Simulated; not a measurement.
# Te4Sc4, HSE06: a self-consistent calculation at fixed positions

Program: an electronic-structure code (development build), plane waves with its own PAW datasets. The cell is strained, with displaced atoms. It was generated, and needn't be a real material.

## Input

Lengths are in Å, energies in eV and positions fractional. Keys for the starting density, mixing and convergence are left out.

```yaml
crystal:
  lattice:
    - [4.108863, 0.002722, -0.014845]
    - [-2.052074, 3.563668, -0.004422]
    - [-0.049285, -0.045408, 13.595574]
  atoms:
    - { symbol: Te, position: [0.382944, 0.770285, 0.253406] }
    - { symbol: Te, position: [0.685326, 0.36176, 0.766155] }
    - { symbol: Te, position: [0.004464, 0.071039, 0.993943] }
    - { symbol: Te, position: [0.964318, 0.959557, 0.501772] }
    - { symbol: Sc, position: [0.352465, 0.698863, 0.613037] }
    - { symbol: Sc, position: [0.6495, 0.311857, 0.115682] }
    - { symbol: Sc, position: [0.359788, 0.713527, 0.883273] }
    - { symbol: Sc, position: [0.639035, 0.381632, 0.38735] }
kpoints:
  mp_grid: { grid: [3, 3, 1], shift: [0, 0, 0] }
magnetization:
  spin_polarized: false
scf:
  occupations: { method: fermi_dirac }
hamiltonian:
  pseudopotentials: { kind: paw }
  xc: hse06
basis:
  ecutwfc: 420
```

## Result

The hybrid ran on the mesh above. Its free energy and density were then corrected to a 5×5×2 mesh, by adding the change that a PBE run showed between the two meshes.

- Free energy: -36490.1313 eV per cell, -4561.2664 eV per atom (its zero depends on the PAW datasets)
- Valence electrons: 108
- k-points at the start of the run: 5
- Spin: not polarised

Electrons near each atom are the smooth valence density's integral over a sphere (radii in Å: Te 1.40, Sc 1.40). The spheres may overlap, only waves up to 11 Å⁻¹ are summed, and the values aren't ionic charges.

| Atom | Electrons |
|---|---|
| Te 1 | 14.28 |
| Te 2 | 14.27 |
| Te 3 | 14.40 |
| Te 4 | 14.43 |
| Sc 5 | 9.47 |
| Sc 6 | 9.50 |
| Sc 7 | 9.61 |
| Sc 8 | 9.56 |

Long-wave Fourier components of the smooth valence density, as its integral over the cell times exp(-iG·r), in electrons:

| h k l | d, Å | Re | Im |
|---|---|---|---|
| 0 0 1 | 13.595 | 0.93 | 0.76 |
| 0 0 2 | 6.798 | 5.25 | 4.27 |
| 0 0 3 | 4.532 | -3.91 | 2.26 |
| 0 1 0 | 3.565 | 2.79 | 2.84 |
| 1 0 0 | 3.562 | -8.69 | 4.79 |
| 1 -1 0 | 3.558 | -4.85 | -0.23 |
| 0 1 -1 | 3.454 | -1.28 | -4.40 |
| 1 0 -1 | 3.454 | 2.48 | -5.31 |
| 1 -1 -1 | 3.445 | -4.02 | 3.15 |
| 0 1 1 | 3.443 | 3.41 | -14.5 |
| 1 -1 1 | 3.440 | -3.76 | 5.19 |
| 1 0 1 | 3.438 | -2.05 | 2.96 |
| 0 0 4 | 3.399 | 14.2 | -4.07 |
| 1 0 -2 | 3.168 | 29.7 | 0.89 |

This state isn't known to be the ground state.
